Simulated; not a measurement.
# LaBAl2Ru2, r2SCAN: a self-consistent calculation at fixed positions

Program: an electronic-structure code (development build), plane waves with its own PAW datasets. The cell is a slab in vacuum. It was generated, and needn't be a real material.

## Input

Lengths are in Å, energies in eV and positions fractional. Keys for the starting density, mixing and convergence are left out.

```yaml
crystal:
  lattice:
    - [4.110446, 0.0, 0.0]
    - [0.144612, -4.209869, 0.0]
    - [0.0, 0.0, 20.90368173]
  atoms:
    - { symbol: La, position: [0.014865, 0.952422, 0.59337307] }
    - { symbol: B, position: [0.996538, 0.980085, 0.47025944] }
    - { symbol: Al, position: [0.475438, 0.428344, 0.52864377] }
    - { symbol: Al, position: [0.456438, 0.512511, 0.40662693] }
    - { symbol: Ru, position: [0.512332, 0.971412, 0.45645168], spin: 2.0 }
    - { symbol: Ru, position: [0.970447, 0.430513, 0.46197588], spin: 2.0 }
kpoints:
  mp_grid: { grid: [5, 4, 1], shift: [0.0, 0.5, 0.0] }
magnetization:
  spin_polarized: true
scf:
  occupations: { method: fermi_dirac, width: 0.0325 }
hamiltonian:
  pseudopotentials: { kind: paw }
  xc: r2scan
efield:
  axis: 3
  dipole_correction: true
basis:
  ecutwfc: 500
```

## Result

- Free energy: -19282.9890 eV per cell, -3213.8315 eV per atom (its zero depends on the PAW datasets)
- Energy extrapolated to zero smearing: -19282.9872 eV per cell
- Valence electrons: 52
- k-points at the start of the run: 10
- Spin: collinear
- Total spin moment of the cell: about -0.2 μB

Electrons near each atom are the smooth valence density's integral over a sphere (radii in Å: La 1.40, B 1.15, Al 1.40, Ru 1.40). The spheres may overlap, only waves up to 11 Å⁻¹ are summed, and the values aren't ionic charges. The spin moments are the program's own, from other spheres that don't overlap.

| Atom | Electrons | Spin moment, μB |
|---|---|---|
| La 1 | 8.21 | -0.02 |
| B 2 | 3.31 | 0.00 |
| Al 3 | 2.48 | 0.00 |
| Al 4 | 2.73 | 0.00 |
| Ru 5 | 15.68 | 0.01 |
| Ru 6 | 15.72 | 0.00 |

Long-wave Fourier components of the smooth valence density, as its integral over the cell times exp(-iG·r), in electrons:

| h k l | d, Å | Re | Im |
|---|---|---|---|
| 0 0 1 | 20.904 | -47.7 | -3.77 |
| 0 0 2 | 10.452 | 36.7 | 8.40 |
| 0 0 3 | 6.968 | -23.0 | -13.8 |
| 0 0 4 | 5.226 | 10.6 | 19.0 |
| 0 1 0 | 4.210 | 6.35 | -1.49 |
| 0 0 5 | 4.181 | -1.54 | -22.7 |
| 0 1 1 | 4.127 | -6.79 | 4.14 |
| 0 1 -1 | 4.127 | -4.01 | -0.74 |
| 1 0 0 | 4.108 | 5.33 | 2.17 |
| 1 0 1 | 4.031 | -3.61 | 1.34 |
| 1 0 -1 | 4.031 | -5.59 | -5.73 |
| 0 1 2 | 3.905 | 5.29 | -5.83 |
| 0 1 -2 | 3.905 | 0.54 | 1.45 |
| 1 0 2 | 3.823 | 0.94 | -3.35 |

This state isn't known to be the ground state.
